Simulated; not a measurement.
# S2Hf, PBE: a self-consistent calculation at fixed positions

Program: an electronic-structure code (development build), plane waves with its own PAW datasets. The cell is a known structure type with other elements put in, then strained and with its atoms displaced. It was generated, and needn't be a real material.

## Input

Lengths are in Å, energies in eV and positions fractional. Keys for the starting density, mixing and convergence are left out.

```yaml
crystal:
  lattice:
    - [3.532747, 0.001538, 0.001395]
    - [-1.765041, 3.05976, 0.000637]
    - [0.002329, 0.002572, 5.894437]
  atoms:
    - { symbol: S, position: [0.328548, 0.600134, 0.276433] }
    - { symbol: S, position: [0.673595, 0.343432, 0.730225] }
    - { symbol: Hf, position: [0.066626, 0.998032, 0.001859] }
kpoints:
  mp_grid: { grid: [6, 6, 3], shift: [0.0, 0.0, 0.5] }
magnetization:
  spin_polarized: false
scf:
  occupations: { method: fermi_dirac }
  lower_state_search: "off"
hamiltonian:
  pseudopotentials: { kind: paw }
  xc: pbe
basis:
  ecutwfc: 420
```

## Result

- Free energy: -17529.7833 eV per cell, -5843.2611 eV per atom (its zero depends on the PAW datasets)
- Energy extrapolated to zero smearing: -17529.7826 eV per cell
- Valence electrons: 38
- k-points at the start of the run: 56
- Spin: not polarised

Electrons near each atom are the smooth valence density's integral over a sphere (radii in Å: S 1.32, Hf 1.40). The spheres may overlap, only waves up to 11 Å⁻¹ are summed, and the values aren't ionic charges.

| Atom | Electrons |
|---|---|
| S 1 | 5.37 |
| S 2 | 5.38 |
| Hf 3 | 23.96 |

Long-wave Fourier components of the smooth valence density, as its integral over the cell times exp(-iG·r), in electrons:

| h k l | d, Å | Re | Im |
|---|---|---|---|
| 0 0 1 | 5.894 | 21.5 | -0.24 |
| 1 0 0 | 3.061 | 13.5 | -7.15 |
| 0 1 0 | 3.061 | 13.8 | -0.47 |
| 1 -1 0 | 3.059 | 14.2 | -7.04 |
| 0 0 2 | 2.947 | 12.2 | -0.19 |
| 1 0 1 | 2.718 | 11.1 | -6.70 |
| 0 1 1 | 2.717 | 19.6 | 0.55 |
| 0 1 -1 | 2.715 | 13.4 | -0.19 |
| 1 0 -1 | 2.715 | 18.9 | -6.32 |
| 1 -1 1 | 2.715 | 18.9 | -7.80 |
| 1 -1 -1 | 2.715 | 10.9 | -5.96 |
| 1 0 2 | 2.124 | 13.1 | -5.65 |
| 0 1 2 | 2.124 | 14.1 | 0.06 |
| 1 -1 2 | 2.123 | 12.0 | -5.73 |

This state isn't known to be the ground state.
